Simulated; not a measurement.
# La4Sn10, a composed functional: a self-consistent calculation at fixed positions

Program: an electronic-structure code (development build), plane waves with its own PAW datasets. The cell matches entry 1563209 of the Crystallography Open Database, at 1.033 times its volume per atom.

## Input

Lengths are in Å, energies in eV and positions fractional. Keys for the starting density, mixing and convergence are left out.

```yaml
crystal:
  lattice:
    - [2.3358284, 18.09622519, 0.0]
    - [2.3358284, -18.09622519, 0.0]
    - [0.0, 0.0, -4.73939127]
  atoms:
    - { symbol: La, position: [0.4322, 0.5678, 0.0] }
    - { symbol: La, position: [0.5678, 0.4322, 0.0] }
    - { symbol: La, position: [0.2975, 0.7025, 0.0] }
    - { symbol: La, position: [0.7025, 0.2975, 0.0] }
    - { symbol: Sn, position: [0.0, 0.0, 0.0] }
    - { symbol: Sn, position: [0.5, 0.5, 0.5] }
    - { symbol: Sn, position: [0.1368, 0.8632, 0.0] }
    - { symbol: Sn, position: [0.8632, 0.1368, 0.0] }
    - { symbol: Sn, position: [0.3617, 0.6383, 0.5] }
    - { symbol: Sn, position: [0.6383, 0.3617, 0.5] }
    - { symbol: Sn, position: [0.0713, 0.9287, 0.5] }
    - { symbol: Sn, position: [0.9287, 0.0713, 0.5] }
    - { symbol: Sn, position: [0.2224, 0.7776, 0.5] }
    - { symbol: Sn, position: [0.7776, 0.2224, 0.5] }
kpoints:
  mp_grid: { grid: [4, 4, 4], shift: [0.5, 0.5, 0.5] }
magnetization:
  spin_polarized: false
scf:
  occupations: { method: fermi_dirac }
  lower_state_search: "off"
hamiltonian:
  pseudopotentials: { kind: paw }
  xc: { exchange: { pbe: 0.42, rpbe: 0.58 }, correlation: pbe }
basis:
  ecutwfc: 420
```

## Result

- Free energy: -85323.2403 eV per cell, -6094.5172 eV per atom (its zero depends on the PAW datasets)
- Energy extrapolated to zero smearing: -85323.1203 eV per cell
- Valence electrons: 184
- k-points at the start of the run: 12
- Spin: not polarised

Electrons near each atom are the smooth valence density's integral over a sphere (radii in Å: La 1.40, Sn 1.40). The spheres may overlap, only waves up to 11 Å⁻¹ are summed, and the values aren't ionic charges.

| Atom | Electrons |
|---|---|
| La 1 | 8.26 |
| La 2 | 8.26 |
| La 3 | 8.22 |
| La 4 | 8.22 |
| Sn 5 | 12.20 |
| Sn 6 | 12.19 |
| Sn 7 | 12.20 |
| Sn 8 | 12.20 |
| Sn 9 | 12.19 |
| Sn 10 | 12.19 |
| Sn 11 | 12.21 |
| Sn 12 | 12.21 |
| Sn 13 | 12.24 |
| Sn 14 | 12.24 |

Long-wave Fourier components of the smooth valence density, as its integral over the cell times exp(-iG·r), in electrons:

| h k l | d, Å | Re | Im |
|---|---|---|---|
| 1 -1 0 | 18.096 | 6.57 | 0.00 |
| 2 -2 0 | 9.048 | -4.61 | 0.00 |
| 3 -3 0 | 6.032 | 1.96 | 0.00 |
| 0 0 1 | 4.739 | -15.7 | 0.00 |
| 0 1 0 | 4.633 | 6.86 | 0.00 |
| 1 0 0 | 4.633 | 6.86 | 0.00 |
| 1 -1 1 | 4.585 | 4.98 | 0.00 |
| 1 -1 -1 | 4.585 | 4.98 | 0.00 |
| 4 -4 0 | 4.524 | 17.6 | 0.00 |
| 1 -2 0 | 4.356 | 0.90 | 0.00 |
| 2 -1 0 | 4.356 | 0.90 | 0.00 |
| 2 -2 1 | 4.198 | -8.69 | 0.00 |
| 2 -2 -1 | 4.198 | -8.69 | 0.00 |
| 2 -3 0 | 3.925 | -3.33 | 0.00 |

This state isn't known to be the ground state.
